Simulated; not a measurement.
# Pt3Bi, r2SCAN0: a self-consistent calculation at fixed positions

Program: an electronic-structure code (development build), plane waves with its own PAW datasets. The cell is a known structure type with other elements put in, at an estimated volume. It was generated, and needn't be a real material.

## Input

Lengths are in Å, energies in eV and positions fractional. Keys for the starting density, mixing and convergence are left out.

```yaml
crystal:
  lattice:
    - [4.238428, 0.0, 0.0]
    - [0.0, 4.238428, 0.0]
    - [0.0, 0.0, 4.238428]
  atoms:
    - { symbol: Pt, position: [0.0, 0.5, 0.5] }
    - { symbol: Pt, position: [0.5, 0.0, 0.5] }
    - { symbol: Pt, position: [0.5, 0.5, 0.0] }
    - { symbol: Bi, position: [0.0, 0.0, 0.0] }
kpoints:
  mp_grid: { grid: [3, 3, 3], shift: [0, 0, 0] }
magnetization:
  spin_polarized: false
scf:
  occupations: { method: fermi_dirac }
hamiltonian:
  pseudopotentials: { kind: paw }
  xc: r2scan0
basis:
  ecutwfc: 500
```

## Result

The hybrid ran on the mesh above. Its free energy and density were then corrected to a 4×4×4 mesh, by adding the change that an r2SCAN run showed between the two meshes.

- Free energy: -50007.9547 eV per cell, -12501.9887 eV per atom (its zero depends on the PAW datasets)
- Valence electrons: 69
- k-points at the start of the run: 4
- Spin: not polarised

Electrons near each atom are the smooth valence density's integral over a sphere (radii in Å: Pt 1.40, Bi 1.40). The spheres may overlap, only waves up to 11 Å⁻¹ are summed, and the values aren't ionic charges.

| Atom | Electrons |
|---|---|
| Pt 1 | 16.90 |
| Pt 2 | 16.90 |
| Pt 3 | 16.90 |
| Bi 4 | 12.72 |

Long-wave Fourier components of the smooth valence density, as its integral over the cell times exp(-iG·r), in electrons:

| h k l | d, Å | Re | Im |
|---|---|---|---|
| 0 0 1 | 4.238 | -3.46 | 0.00 |
| 0 1 0 | 4.238 | -3.46 | 0.00 |
| 1 0 0 | 4.238 | -3.46 | 0.00 |
| 0 1 1 | 2.997 | -3.08 | 0.00 |
| 0 1 -1 | 2.997 | -3.08 | 0.00 |
| 1 0 1 | 2.997 | -3.08 | 0.00 |
| 1 0 -1 | 2.997 | -3.08 | 0.00 |
| 1 1 0 | 2.997 | -3.08 | 0.00 |
| 1 -1 0 | 2.997 | -3.08 | 0.00 |
| 1 1 1 | 2.447 | 32.2 | 0.00 |
| 1 1 -1 | 2.447 | 32.2 | 0.00 |
| 1 -1 1 | 2.447 | 32.2 | 0.00 |
| 1 -1 -1 | 2.447 | 32.2 | 0.00 |
| 0 0 2 | 2.119 | 26.1 | 0.00 |

This state isn't known to be the ground state.
